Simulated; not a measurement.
# CoCl2, HSE06: a self-consistent calculation at fixed positions

Program: an electronic-structure code (development build), plane waves with its own PAW datasets. The cell matches entry 9009126 of the Crystallography Open Database, at 0.994 times its volume per atom.

## Input

Lengths are in Å, energies in eV and positions fractional. Keys for the starting density, mixing and convergence are left out.

```yaml
crystal:
  lattice:
    - [1.768313, 3.062805, 0.0]
    - [-1.768313, 3.062805, 0.0]
    - [-1.768313, 1.020932, 5.797912]
  atoms:
    - { symbol: Co, position: [0.0, 0.0, 0.0], spin: 3.0 }
    - { symbol: Cl, position: [0.25, 0.5, 0.75] }
    - { symbol: Cl, position: [0.75, 0.5, 0.25] }
kpoints:
  mp_grid: { grid: [6, 6, 3], shift: [0, 0, 0] }
magnetization:
  spin_polarized: true
scf:
  occupations: { method: fermi_dirac }
hamiltonian:
  pseudopotentials: { kind: paw }
  xc: hse06
basis:
  ecutwfc: 420
```

## Result

- Free energy: -7288.0068 eV per cell, -2429.3356 eV per atom (its zero depends on the PAW datasets)
- Energy extrapolated to zero smearing: -7288.0068 eV per cell
- Valence electrons: 31
- k-points at the start of the run: 34
- Spin: collinear
- Total spin moment of the cell: about 3.0 μB

Electrons near each atom are the smooth valence density's integral over a sphere (radii in Å: Co 1.39, Cl 1.28). The spheres may overlap, only waves up to 11 Å⁻¹ are summed, and the values aren't ionic charges. The spin moments are the program's own, from other spheres that don't overlap.

| Atom | Electrons | Spin moment, μB |
|---|---|---|
| Co 1 | 15.94 | 2.71 |
| Cl 2 | 6.26 | 0.10 |
| Cl 3 | 6.26 | 0.10 |

Long-wave Fourier components of the smooth valence density, as its integral over the cell times exp(-iG·r), in electrons:

| h k l | d, Å | Re | Im |
|---|---|---|---|
| 0 0 1 | 5.798 | 15.3 | 0.00 |
| 0 1 1 | 3.016 | 12.4 | 0.00 |
| 1 0 0 | 3.016 | 12.4 | 0.00 |
| 1 1 0 | 3.016 | 12.4 | 0.00 |
| 0 0 2 | 2.899 | 5.57 | 0.00 |
| 0 1 0 | 2.889 | 5.52 | 0.00 |
| 1 0 -1 | 2.889 | 5.52 | 0.00 |
| 1 1 1 | 2.889 | 5.52 | 0.00 |
| 1 0 1 | 2.504 | 16.4 | 0.00 |
| 0 1 2 | 2.504 | 16.4 | 0.00 |
| 1 1 -1 | 2.504 | 16.4 | 0.00 |
| 0 1 -1 | 2.299 | 10.6 | 0.00 |
| 1 0 -2 | 2.299 | 10.6 | 0.00 |
| 1 1 2 | 2.299 | 10.6 | 0.00 |

This state isn't known to be the ground state.
